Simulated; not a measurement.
# LiZnP, a composed functional: a self-consistent calculation at fixed positions

Program: an electronic-structure code (development build), plane waves with its own PAW datasets. The cell is strained, with displaced atoms. It was generated, and needn't be a real material.

## Input

Lengths are in Å, energies in eV and positions fractional. Keys for the starting density, mixing and convergence are left out.

```yaml
crystal:
  lattice:
    - [0.048213, 2.998384, 2.884225]
    - [3.017689, 0.026547, 2.90589]
    - [3.015321, 3.017682, 0.028915]
  atoms:
    - { symbol: Li, position: [0.749957, 0.742203, 0.745018] }
    - { symbol: Zn, position: [0.220064, 0.2586, 0.247182] }
    - { symbol: P, position: [0.00452, 0.966808, 0.014159] }
kpoints:
  mp_grid: { grid: [3, 3, 3], shift: [0, 0, 0] }
magnetization:
  spin_polarized: false
scf:
  occupations: { method: fermi_dirac }
hamiltonian:
  pseudopotentials: { kind: paw }
  xc:
    exchange: pbe
    correlation: pbe
    exx: { coeff: 0.42, omega: 0.222 }
basis:
  ecutwfc: 420
```

## Result

The hybrid ran on the mesh above. Its free energy and density were then corrected to a 5×5×5 mesh, by adding the change that a PBE run showed between the two meshes.

- Free energy: -4282.1451 eV per cell, -1427.3817 eV per atom (its zero depends on the PAW datasets)
- Valence electrons: 20
- k-points at the start of the run: 14
- Spin: not polarised

Electrons near each atom are the smooth valence density's integral over a sphere (radii in Å: Li 1.40, Zn 1.40, P 1.39). The spheres may overlap, only waves up to 11 Å⁻¹ are summed, and the values aren't ionic charges.

| Atom | Electrons |
|---|---|
| Li 1 | 2.84 |
| Zn 2 | 11.18 |
| P 3 | 4.59 |

Long-wave Fourier components of the smooth valence density, as the integral over the cell of the density times exp(-iG·r), in electrons:

| h k l | d, Å | Re | Im |
|---|---|---|---|
| 1 1 1 | 3.451 | 1.19 | 7.17 |
| 0 1 0 | 3.411 | 1.73 | -6.50 |
| 0 0 1 | 3.406 | 2.42 | -7.22 |
| 1 0 0 | 3.377 | 3.96 | -6.89 |
| 1 0 1 | 2.994 | -8.29 | -2.01 |
| 0 1 1 | 2.992 | -8.45 | 0.39 |
| 1 1 0 | 2.880 | -8.38 | -0.89 |
| 1 1 2 | 2.133 | 8.65 | 1.33 |
| 1 -1 0 | 2.100 | 8.41 | 1.47 |
| 1 2 1 | 2.093 | 8.53 | 0.95 |
| 2 1 1 | 2.078 | 8.15 | 2.38 |
| 0 1 -1 | 2.074 | 8.48 | -0.36 |
| 1 0 -1 | 2.057 | 8.35 | 1.10 |
| 1 2 2 | 1.815 | 0.43 | -4.49 |

This state isn't known to be the ground state.
